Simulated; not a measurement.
# C3H2, r2SCAN: a self-consistent calculation at fixed positions

Program: an electronic-structure code (development build), plane waves with its own PAW datasets. The system is an isolated atom, molecule or cluster in a periodic box.

## Input

Lengths are in Å, energies in eV and positions fractional. Keys for the starting density, mixing and convergence are left out.

```yaml
crystal:
  lattice:
    - [9.148016, 0.0, 0.0]
    - [0.0, 10.776689, 0.0]
    - [0.0, 0.0, 10.483881]
  atoms:
    - { symbol: C, position: [0.569237882, 0.374111649, 0.367334774], spin: 2.0 }
    - { symbol: C, position: [0.531755929, 0.453585619, 0.45357147], spin: 0.0 }
    - { symbol: C, position: [0.477099196, 0.523838025, 0.54727572], spin: 0.0 }
    - { symbol: H, position: [0.485210274, 0.625888351, 0.526526717], spin: 0.0 }
    - { symbol: H, position: [0.430762118, 0.481827788, 0.632665226], spin: 0.0 }
kpoints:
  mp_grid: { grid: [1, 1, 1], shift: [0.0, 0.0, 0.0] }
magnetization:
  spin_polarized: true
scf:
  occupations: { method: gaussian, width: 0.0304 }
hamiltonian:
  pseudopotentials: { kind: paw }
  xc: r2scan
basis:
  ecutwfc: 500
```

## Result

- Free energy: -781.0565 eV per cell, -156.2113 eV per atom (its zero depends on the PAW datasets)
- Energy extrapolated to zero smearing: -781.0565 eV per cell
- Valence electrons: 14
- k-points at the start of the run: 1
- Spin: collinear, with every site's spin moment under 0.01 μB

Electrons near each atom are the smooth valence density's integral over a sphere (radii in Å: C 1.06, H 0.66). The spheres may overlap, only waves up to 11 Å⁻¹ are summed, and the values aren't ionic charges.

| Atom | Electrons |
|---|---|
| C 1 | 3.83 |
| C 2 | 4.64 |
| C 3 | 4.43 |
| H 4 | 0.82 |
| H 5 | 0.86 |

Long-wave Fourier components of the smooth valence density, as its integral over the cell times exp(-iG·r), in electrons:

| h k l | d, Å | Re | Im |
|---|---|---|---|
| 0 1 0 | 10.777 | -11.7 | -2.89 |
| 0 0 1 | 10.484 | -11.3 | -2.21 |
| 1 0 0 | 9.148 | -12.6 | 1.47 |
| 0 1 1 | 7.515 | 7.13 | 2.97 |
| 0 1 -1 | 7.515 | 12.2 | 0.54 |
| 1 1 0 | 6.974 | 12.0 | 1.53 |
| 1 -1 0 | 6.974 | 9.10 | -3.31 |
| 1 0 1 | 6.893 | 12.1 | 0.91 |
| 1 0 -1 | 6.893 | 8.47 | -2.72 |
| 1 1 1 | 5.807 | -8.98 | -2.76 |
| 1 1 -1 | 5.807 | -10.6 | 0.94 |
| 1 -1 1 | 5.807 | -11.4 | 1.92 |
| 1 -1 -1 | 5.807 | -4.26 | 2.15 |
| 0 2 0 | 5.388 | 6.64 | 3.58 |

This state isn't known to be the ground state.
